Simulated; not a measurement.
# CuCl2Ca2O2, a composed functional +U: a self-consistent calculation at fixed positions

Program: an electronic-structure code (development build), plane waves with its own PAW datasets. The cell is strained, with displaced atoms. It was generated, and needn't be a real material.

## Input

Lengths are in Å, energies in eV and positions fractional. Keys for the starting density, mixing and convergence are left out.

```yaml
crystal:
  lattice:
    - [0.013572, 3.875194, 0.004523]
    - [3.881299, 0.013572, -0.010533]
    - [1.967902, 1.935595, -7.564468]
  atoms:
    - { symbol: Cu, position: [0.489026, 0.497254, 0.00767] }
    - { symbol: Cl, position: [0.315198, 0.323096, 0.345879] }
    - { symbol: Cl, position: [0.683472, 0.692062, 0.627363] }
    - { symbol: Ca, position: [0.131692, 0.149835, 0.762807] }
    - { symbol: Ca, position: [0.90377, 0.919482, 0.235662] }
    - { symbol: O, position: [0.485606, 0.975194, 0.005943] }
    - { symbol: O, position: [0.999251, 0.506568, 0.017749] }
kpoints:
  mp_grid: { grid: [5, 5, 3], shift: [0.5, 0.0, 0.0] }
magnetization:
  spin_polarized: false
scf:
  occupations: { method: cold, width: 0.0376 }
  lower_state_search: "off"
hamiltonian:
  pseudopotentials: { kind: paw }
  xc: { exchange: rpw86, correlation: pbe }
  hubbard:
    projectors: all-electron-ortho-atomic
    sites: [{ species: Cu, l: d, u: 5.91, j: 0.95 }]
basis:
  ecutwfc: 420
```

## Result

- Free energy: -13669.0853 eV per cell, -1952.7265 eV per atom (its zero depends on the PAW datasets)
- Energy extrapolated to zero smearing: -13669.0853 eV per cell
- Valence electrons: 65
- k-points at the start of the run: 38
- Spin: not polarised

Electrons near each atom are the smooth valence density's integral over a sphere (radii in Å: Cu 1.40, Cl 1.28, Ca 1.40, O 0.95). The spheres may overlap, only waves up to 11 Å⁻¹ are summed, and the values aren't ionic charges.

| Atom | Electrons |
|---|---|
| Cu 1 | 19.33 |
| Cl 2 | 6.32 |
| Cl 3 | 6.28 |
| Ca 4 | 8.35 |
| Ca 5 | 8.46 |
| O 6 | 5.65 |
| O 7 | 5.65 |

Eigenvalues of the Hubbard occupation matrices (for one spin):

- Cu 1 3d: 0.80 0.98 1.00 1.00 1.00

Long-wave Fourier components of the smooth valence density, as its integral over the cell times exp(-iG·r), in electrons:

| h k l | d, Å | Re | Im |
|---|---|---|---|
| 0 0 1 | 7.561 | 23.3 | -2.44 |
| 0 0 2 | 3.781 | 11.1 | -3.42 |
| 0 1 1 | 3.764 | -10.6 | -0.34 |
| 1 0 0 | 3.756 | -9.49 | -2.63 |
| 0 1 0 | 3.754 | -9.82 | -1.25 |
| 1 0 1 | 3.752 | -10.5 | -2.55 |
| 0 1 2 | 3.083 | -14.3 | 5.06 |
| 1 0 -1 | 3.076 | -14.2 | -1.46 |
| 1 0 2 | 3.069 | -14.8 | 1.26 |
| 0 1 -1 | 3.067 | -14.3 | 0.23 |
| 1 1 1 | 2.752 | 21.6 | -2.79 |
| 1 -1 0 | 2.733 | 21.9 | 2.20 |
| 1 1 2 | 2.588 | 2.74 | -0.34 |
| 1 1 0 | 2.584 | 2.94 | 0.07 |

This state isn't known to be the ground state.
